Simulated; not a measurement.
# Se4Br2, a composed functional: a self-consistent calculation at fixed positions

Program: an electronic-structure code (development build), plane waves with its own PAW datasets. The cell is a known structure type with other elements put in, then strained and with its atoms displaced. It was generated, and needn't be a real material.

## Input

Lengths are in Å, energies in eV and positions fractional. Keys for the starting density, mixing and convergence are left out.

```yaml
crystal:
  lattice:
    - [4.094125, 0.011681, -0.00435]
    - [0.011681, 4.138363, 0.005968]
    - [-0.008887, 0.012194, 8.343907]
  atoms:
    - { symbol: Se, position: [0.012828, 0.987364, 0.001634] }
    - { symbol: Se, position: [0.481204, 0.558743, 0.98158] }
    - { symbol: Se, position: [0.518519, 0.028804, 0.64186] }
    - { symbol: Se, position: [0.916696, 0.487059, 0.373601] }
    - { symbol: Br, position: [0.433402, 0.987118, 0.254654] }
    - { symbol: Br, position: [0.050547, 0.511144, 0.712593] }
kpoints:
  mp_grid: { grid: [5, 4, 2], shift: [0.5, 0.0, 0.5] }
magnetization:
  spin_polarized: false
scf:
  occupations: { method: fermi_dirac }
  lower_state_search: "off"
hamiltonian:
  pseudopotentials: { kind: paw }
  xc: { exchange: pbe, correlation: pbe }
basis:
  ecutwfc: 420
```

## Result

- Free energy: -27438.0726 eV per cell, -4573.0121 eV per atom (its zero depends on the PAW datasets)
- Energy extrapolated to zero smearing: -27437.9626 eV per cell
- Valence electrons: 78
- k-points at the start of the run: 20
- Spin: not polarised

Electrons near each atom are the smooth valence density's integral over a sphere (radii in Å: Se 1.40, Br 1.40). The spheres may overlap, only waves up to 11 Å⁻¹ are summed, and the values aren't ionic charges.

| Atom | Electrons |
|---|---|
| Se 1 | 14.73 |
| Se 2 | 14.72 |
| Se 3 | 14.61 |
| Se 4 | 14.59 |
| Br 5 | 5.90 |
| Br 6 | 5.90 |

Long-wave Fourier components of the smooth valence density, as its integral over the cell times exp(-iG·r), in electrons:

| h k l | d, Å | Re | Im |
|---|---|---|---|
| 0 0 1 | 8.344 | 8.32 | 2.37 |
| 0 0 2 | 4.172 | 14.1 | 1.30 |
| 0 1 0 | 4.138 | 0.68 | 2.92 |
| 1 0 0 | 4.094 | -1.45 | 2.27 |
| 0 1 1 | 3.712 | 3.14 | 16.4 |
| 0 1 -1 | 3.703 | 2.04 | -1.75 |
| 1 0 -1 | 3.679 | -3.37 | 4.24 |
| 1 0 1 | 3.672 | 2.58 | -18.6 |
| 0 1 2 | 2.942 | -3.16 | -17.4 |
| 0 1 -2 | 2.934 | 0.43 | 26.6 |
| 1 0 -2 | 2.925 | 6.68 | -16.2 |
| 1 0 2 | 2.919 | -1.56 | 14.9 |
| 1 1 0 | 2.919 | -2.74 | -5.81 |
| 1 -1 0 | 2.902 | -5.26 | -2.14 |

This state isn't known to be the ground state.
